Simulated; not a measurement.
# Sr4Cr2N6, PBEsol: a self-consistent calculation at fixed positions

Program: an electronic-structure code (development build), plane waves with its own PAW datasets. The cell is a slab in vacuum. It was generated, and needn't be a real material.

## Input

Lengths are in Å, energies in eV and positions fractional. Keys for the starting density, mixing and convergence are left out.

```yaml
crystal:
  lattice:
    - [5.428008, 0.0, 0.0]
    - [-0.911441, 8.829968, 0.0]
    - [0.0, 0.0, 20.19496054]
  atoms:
    - { symbol: Sr, position: [0.850629, 0.54483, 0.51380252] }
    - { symbol: Sr, position: [0.805553, 0.153628, 0.42089708] }
    - { symbol: Sr, position: [0.332402, 0.309416, 0.56223693] }
    - { symbol: Sr, position: [0.79244, 0.961525, 0.56757454] }
    - { symbol: Cr, position: [0.310339, 0.98041, 0.49596858] }
    - { symbol: Cr, position: [0.353905, 0.716524, 0.44288271] }
    - { symbol: "N", position: [0.261242, 0.139973, 0.44940043] }
    - { symbol: "N", position: [0.396317, 0.560978, 0.49402042] }
    - { symbol: "N", position: [0.093392, 0.808167, 0.48951406] }
    - { symbol: "N", position: [0.573549, 0.902325, 0.45677519] }
    - { symbol: "N", position: [0.344249, 0.006945, 0.57910292] }
    - { symbol: "N", position: [0.807673, 0.256939, 0.54761188] }
kpoints:
  mp_grid: { grid: [4, 2, 1], shift: [0.5, 0.0, 0.0] }
magnetization:
  spin_polarized: false
scf:
  occupations: { method: fermi_dirac }
  lower_state_search: "off"
hamiltonian:
  pseudopotentials: { kind: paw }
  xc: pbesol
efield:
  axis: 3
  dipole_correction: true
  amplitude: 0.03
basis:
  ecutwfc: 420
```

## Result

- Free energy: -22940.5189 eV per cell, -1911.7099 eV per atom (its zero depends on the PAW datasets)
- Energy extrapolated to zero smearing: -22940.3670 eV per cell
- Valence electrons: 98
- k-points at the start of the run: 4
- Spin: not polarised

Electrons near each atom are the smooth valence density's integral over a sphere (radii in Å: Sr 1.40, Cr 1.40, N 1.02). The spheres may overlap, only waves up to 11 Å⁻¹ are summed, and the values aren't ionic charges.

| Atom | Electrons |
|---|---|
| Sr 1 | 8.07 |
| Sr 2 | 8.04 |
| Sr 3 | 8.06 |
| Sr 4 | 8.12 |
| Cr 5 | 15.47 |
| Cr 6 | 14.06 |
| N 7 | 4.75 |
| N 8 | 4.75 |
| N 9 | 4.78 |
| N 10 | 4.82 |
| N 11 | 4.81 |
| N 12 | 4.51 |

Long-wave Fourier components of the smooth valence density, as its integral over the cell times exp(-iG·r), in electrons:

| h k l | d, Å | Re | Im |
|---|---|---|---|
| 0 0 1 | 20.195 | -91.7 | -0.87 |
| 0 0 2 | 10.098 | 74.9 | 1.85 |
| 0 1 0 | 8.830 | 21.4 | 3.77 |
| 0 1 1 | 8.090 | -14.5 | -4.35 |
| 0 1 -1 | 8.090 | -24.2 | -4.78 |
| 0 0 3 | 6.732 | -52.1 | -3.01 |
| 0 1 2 | 6.647 | 4.80 | 6.59 |
| 0 1 -2 | 6.647 | 23.2 | 6.59 |
| 1 0 0 | 5.399 | -11.8 | -14.7 |
| 0 1 3 | 5.353 | 5.55 | -9.84 |
| 0 1 -3 | 5.353 | -19.6 | -8.12 |
| 1 0 1 | 5.216 | 9.02 | 16.1 |
| 1 0 -1 | 5.216 | 13.1 | 12.9 |
| 0 0 4 | 5.049 | 28.7 | 4.31 |

This state isn't known to be the ground state.
